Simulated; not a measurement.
# Si4Eu2Au4, PBE +U: a self-consistent calculation at fixed positions

Program: an electronic-structure code (development build), plane waves with its own PAW datasets. The cell matches entry 1510397 of the Crystallography Open Database, at 1.041 times its volume per atom.

## Input

Lengths are in Å, energies in eV and positions fractional. Keys for the starting density, mixing and convergence are left out.

```yaml
crystal:
  lattice:
    - [-4.42039081, 4.42039081, 10.2574956]
    - [2.21019541, -2.21019541, 5.1287478]
    - [2.21019541, 2.21019541, -5.1287478]
  atoms:
    - { symbol: Si, position: [0.19, 0.38, 0.0] }
    - { symbol: Si, position: [0.69, 0.38, 0.0] }
    - { symbol: Si, position: [0.31, 0.62, 0.0] }
    - { symbol: Si, position: [0.81, 0.62, 0.0] }
    - { symbol: Eu, position: [0.0, 0.0, 0.0] }
    - { symbol: Eu, position: [0.5, 0.0, 0.0] }
    - { symbol: Au, position: [0.375, 0.25, 0.5] }
    - { symbol: Au, position: [0.875, 0.25, 0.5] }
    - { symbol: Au, position: [0.125, 0.75, 0.5] }
    - { symbol: Au, position: [0.625, 0.75, 0.5] }
kpoints:
  mp_grid: { grid: [3, 5, 6], shift: [0.5, 0.0, 0.5] }
magnetization:
  spin_polarized: true
scf:
  occupations: { method: fermi_dirac }
hamiltonian:
  pseudopotentials: { kind: paw }
  xc: pbe
  hubbard:
    projectors: all-electron-ortho-atomic
    sites: [{ species: Eu, l: f, u_eff: 6.35 }]
basis:
  ecutwfc: 420
```

## Result

- Free energy: -72678.2075 eV per cell, -7267.8207 eV per atom (its zero depends on the PAW datasets)
- Energy extrapolated to zero smearing: -72678.1525 eV per cell
- Valence electrons: 126
- k-points at the start of the run: 45 (the crystal's symmetry wasn't imposed)
- Spin: collinear
- Total spin moment of the cell: about 0.0 μB

Electrons near each atom are the smooth valence density's integral over a sphere (radii in Å: Si 1.40, Eu 1.40, Au 1.40). The spheres may overlap, only waves up to 11 Å⁻¹ are summed, and the values aren't ionic charges. The spin moments are the program's own, from other spheres that don't overlap.

| Atom | Electrons | Spin moment, μB |
|---|---|---|
| Si 1 | 3.41 | 0.00 |
| Si 2 | 3.41 | 0.00 |
| Si 3 | 3.41 | 0.00 |
| Si 4 | 3.41 | 0.00 |
| Eu 5 | 14.86 | -6.93 |
| Eu 6 | 14.86 | 6.93 |
| Au 7 | 17.97 | 0.00 |
| Au 8 | 17.97 | 0.00 |
| Au 9 | 17.97 | 0.00 |
| Au 10 | 17.97 | 0.00 |

Long-wave Fourier components of the smooth valence density, as its integral over the cell times exp(-iG·r), in electrons:

| h k l | d, Å | Re | Im |
|---|---|---|---|
| 2 1 -1 | 5.129 | -35.7 | 0.00 |
| 0 1 0 | 4.059 | 18.4 | 0.00 |
| 2 0 -1 | 4.059 | 18.4 | 0.00 |
| 0 1 -1 | 4.059 | 18.5 | 0.00 |
| 2 0 0 | 4.059 | 18.5 | 0.00 |
| 0 0 1 | 3.126 | -23.6 | 0.00 |
| 2 -1 0 | 3.126 | -23.6 | 0.00 |
| 2 2 -1 | 2.704 | 19.5 | 0.00 |
| 2 2 -2 | 2.704 | 19.5 | 0.00 |
| 4 1 -2 | 2.704 | 19.5 | 0.00 |
| 4 1 -1 | 2.704 | 19.5 | 0.00 |
| 2 1 0 | 2.669 | 59.4 | 0.00 |
| 2 1 -2 | 2.669 | 59.4 | 0.00 |
| 0 2 -1 | 2.669 | 59.4 | 0.00 |

This state isn't known to be the ground state.
